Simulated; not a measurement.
# CoC, a composed functional: a self-consistent calculation at fixed positions

Program: an electronic-structure code (development build), plane waves with its own PAW datasets. The cell is a known structure type with other elements put in, at an estimated volume. It was generated, and needn't be a real material.

## Input

Lengths are in Å, energies in eV and positions fractional. Keys for the starting density, mixing and convergence are left out.

```yaml
crystal:
  lattice:
    - [2.55766879, 1.48868167, 0.0]
    - [2.55766879, -1.48868167, 0.0]
    - [-0.82544564, -1.48868167, -2.42401827]
  atoms:
    - { symbol: Co, position: [0.0, 0.0, 0.0] }
    - { symbol: C, position: [0.0, 0.5, 0.5] }
kpoints:
  mp_grid: { grid: [8, 7, 7], shift: [0.0, 0.5, 0.0] }
magnetization:
  spin_polarized: false
scf:
  occupations: { method: fermi_dirac, width: 0.0709 }
  lower_state_search: "off"
hamiltonian:
  pseudopotentials: { kind: paw }
  xc: { exchange: r2scan, correlation: pbe }
basis:
  ecutwfc: 500
```

## Result

- Free energy: -5380.7057 eV per cell, -2690.3529 eV per atom (its zero depends on the PAW datasets)
- Energy extrapolated to zero smearing: -5380.6880 eV per cell
- Valence electrons: 21
- k-points at the start of the run: 197
- Spin: not polarised

Electrons near each atom are the smooth valence density's integral over a sphere (radii in Å: Co 1.39, C 1.06). The spheres may overlap, only waves up to 11 Å⁻¹ are summed, and the values aren't ionic charges.

| Atom | Electrons |
|---|---|
| Co 1 | 17.09 |
| C 2 | 3.70 |

Long-wave Fourier components of the smooth valence density, as its integral over the cell times exp(-iG·r), in electrons:

| h k l | d, Å | Re | Im |
|---|---|---|---|
| 0 0 1 | 2.424 | 9.36 | 0.00 |
| 0 1 0 | 2.421 | 9.36 | 0.00 |
| 1 0 -1 | 2.421 | 9.36 | 0.00 |
| 1 1 0 | 2.421 | 9.36 | 0.00 |
| 0 1 1 | 2.106 | 11.3 | 0.00 |
| 1 0 0 | 2.106 | 11.3 | 0.00 |
| 1 1 -1 | 2.081 | 11.1 | 0.00 |
| 1 1 1 | 1.490 | 7.43 | 0.00 |
| 1 -1 -1 | 1.489 | 7.42 | 0.00 |
| 0 1 -1 | 1.481 | 7.35 | 0.00 |
| 1 0 -2 | 1.481 | 7.35 | 0.00 |
| 1 2 0 | 1.480 | 7.35 | 0.00 |
| 2 1 -1 | 1.480 | 7.35 | 0.00 |
| 0 1 2 | 1.269 | 5.43 | 0.00 |

This state isn't known to be the ground state.
